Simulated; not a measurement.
# Ir4Lu4Ge4, BLYP: a self-consistent calculation at fixed positions

Program: an electronic-structure code (development build), plane waves with its own PAW datasets. The cell is a known structure type with other elements put in, at an estimated volume. It was generated, and needn't be a real material.

## Input

Lengths are in Å, energies in eV and positions fractional. Keys for the starting density, mixing and convergence are left out.

```yaml
crystal:
  lattice:
    - [6.70579561, 0.0, 0.0]
    - [0.0, 4.16991469, 0.0]
    - [0.0, 0.0, 7.49958436]
  atoms:
    - { symbol: Ir, position: [0.34135, 0.25, 0.43765] }
    - { symbol: Ir, position: [0.15865, 0.75, 0.93765] }
    - { symbol: Ir, position: [0.84135, 0.25, 0.06235] }
    - { symbol: Ir, position: [0.65865, 0.75, 0.56235] }
    - { symbol: Lu, position: [0.99114, 0.25, 0.6864] }
    - { symbol: Lu, position: [0.50886, 0.75, 0.1864] }
    - { symbol: Lu, position: [0.49114, 0.25, 0.8136] }
    - { symbol: Lu, position: [0.00886, 0.75, 0.3136] }
    - { symbol: Ge, position: [0.206, 0.25, 0.1151] }
    - { symbol: Ge, position: [0.294, 0.75, 0.6151] }
    - { symbol: Ge, position: [0.706, 0.25, 0.3849] }
    - { symbol: Ge, position: [0.794, 0.75, 0.8849] }
kpoints:
  mp_grid: { grid: [3, 4, 3], shift: [0.5, 0.5, 0.0] }
magnetization:
  spin_polarized: false
scf:
  occupations: { method: fermi_dirac, width: 0.0376 }
  lower_state_search: "off"
hamiltonian:
  pseudopotentials: { kind: paw }
  xc: blyp
basis:
  ecutwfc: 420
```

## Result

- Free energy: -124096.7494 eV per cell, -10341.3958 eV per atom (its zero depends on the PAW datasets)
- Energy extrapolated to zero smearing: -124096.7400 eV per cell
- Valence electrons: 224
- k-points at the start of the run: 8
- Spin: not polarised

Electrons near each atom are the smooth valence density's integral over a sphere (radii in Å: Ir 1.40, Lu 1.40, Ge 1.40). The spheres may overlap, only waves up to 11 Å⁻¹ are summed, and the values aren't ionic charges.

| Atom | Electrons |
|---|---|
| Ir 1 | 16.24 |
| Ir 2 | 16.24 |
| Ir 3 | 16.24 |
| Ir 4 | 16.24 |
| Lu 5 | 22.98 |
| Lu 6 | 22.98 |
| Lu 7 | 22.98 |
| Lu 8 | 22.98 |
| Ge 9 | 13.48 |
| Ge 10 | 13.48 |
| Ge 11 | 13.48 |
| Ge 12 | 13.48 |

Long-wave Fourier components of the smooth valence density, as its integral over the cell times exp(-iG·r), in electrons:

| h k l | d, Å | Re | Im |
|---|---|---|---|
| 1 0 1 | 4.999 | 4.58 | 0.00 |
| 1 0 -1 | 4.999 | 4.58 | 0.00 |
| 0 0 2 | 3.750 | -14.4 | 0.00 |
| 0 1 1 | 3.644 | 23.7 | 0.00 |
| 0 1 -1 | 3.644 | -23.7 | 0.00 |
| 2 0 0 | 3.353 | 19.2 | 0.00 |
| 1 0 2 | 3.273 | -10.2 | 0.00 |
| 1 0 -2 | 3.273 | 10.2 | 0.00 |
| 1 1 1 | 3.202 | 2.53 | 0.00 |
| 1 1 -1 | 3.202 | 2.53 | 0.00 |
| 1 -1 1 | 3.202 | -2.53 | 0.00 |
| 1 -1 -1 | 3.202 | -2.53 | 0.00 |
| 2 0 1 | 3.061 | -6.59 | 0.00 |
| 2 0 -1 | 3.061 | 6.59 | 0.00 |

This state isn't known to be the ground state.
